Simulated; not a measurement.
# Gd2O6H6, PBE: a self-consistent calculation at fixed positions

Program: an electronic-structure code (development build), plane waves with its own PAW datasets. The cell comes from a database entry, at a slightly scaled volume.

## Input

Lengths are in Å, energies in eV and positions fractional. Keys for the starting density, mixing and convergence are left out.

```yaml
crystal:
  lattice:
    - [3.127293, 5.416627, 0.0]
    - [-3.127293, 5.416627, 0.0]
    - [0.0, 0.0, 3.580106]
  atoms:
    - { symbol: Gd, position: [0.6667, 0.6666, 0.25] }
    - { symbol: Gd, position: [0.3334, 0.3333, 0.75] }
    - { symbol: O, position: [0.6033, 0.0837, 0.25] }
    - { symbol: O, position: [0.9163, 0.687, 0.75] }
    - { symbol: O, position: [0.313, 0.6033, 0.25] }
    - { symbol: O, position: [0.3967, 0.9163, 0.75] }
    - { symbol: O, position: [0.0837, 0.313, 0.25] }
    - { symbol: O, position: [0.687, 0.3967, 0.75] }
    - { symbol: H, position: [0.7574, 0.083471, 0.25] }
    - { symbol: H, position: [0.916529, 0.840871, 0.75] }
    - { symbol: H, position: [0.159129, 0.7574, 0.25] }
    - { symbol: H, position: [0.2426, 0.916529, 0.75] }
    - { symbol: H, position: [0.083471, 0.159129, 0.25] }
    - { symbol: H, position: [0.840871, 0.2426, 0.75] }
kpoints:
  mp_grid: { grid: [4, 4, 5], shift: [0.0, 0.0, 0.5] }
magnetization:
  spin_polarized: false
scf:
  occupations: { method: fermi_dirac }
  lower_state_search: "off"
hamiltonian:
  pseudopotentials: { kind: paw }
  xc: pbe
basis:
  ecutwfc: 420
```

## Result

- Free energy: -22159.8674 eV per cell, -1582.8477 eV per atom (its zero depends on the PAW datasets)
- Energy extrapolated to zero smearing: -22159.0891 eV per cell
- Valence electrons: 78
- k-points at the start of the run: 30
- Spin: not polarised

Electrons near each atom are the smooth valence density's integral over a sphere (radii in Å: Gd 1.40, O 0.95, H 0.66). The spheres may overlap, only waves up to 11 Å⁻¹ are summed, and the values aren't ionic charges.

| Atom | Electrons |
|---|---|
| Gd 1 | 15.81 |
| Gd 2 | 15.81 |
| O 3 | 5.86 |
| O 4 | 5.86 |
| O 5 | 5.86 |
| O 6 | 5.86 |
| O 7 | 5.86 |
| O 8 | 5.86 |
| H 9 | 1.08 |
| H 10 | 1.08 |
| H 11 | 1.08 |
| H 12 | 1.08 |
| H 13 | 1.08 |
| H 14 | 1.08 |

Long-wave Fourier components of the smooth valence density, as its integral over the cell times exp(-iG·r), in electrons:

| h k l | d, Å | Re | Im |
|---|---|---|---|
| 0 1 0 | 5.417 | -16.2 | 0.00 |
| 1 0 0 | 5.417 | -16.2 | 0.00 |
| 1 1 0 | 5.417 | -16.2 | 0.00 |
| 1 -1 0 | 3.127 | 10.7 | -0.01 |
| 1 2 0 | 3.127 | 10.7 | 0.01 |
| 2 1 0 | 3.127 | 10.7 | -0.01 |
| 0 1 1 | 2.987 | 10.3 | 0.01 |
| 0 1 -1 | 2.987 | -10.3 | -0.01 |
| 1 0 1 | 2.987 | 10.3 | -0.01 |
| 1 0 -1 | 2.987 | -10.3 | 0.01 |
| 1 1 1 | 2.987 | -10.3 | 0.00 |
| 1 1 -1 | 2.987 | 10.3 | 0.00 |
| 0 2 0 | 2.708 | -10.1 | -0.01 |
| 2 0 0 | 2.708 | -10.1 | 0.01 |

This state isn't known to be the ground state.
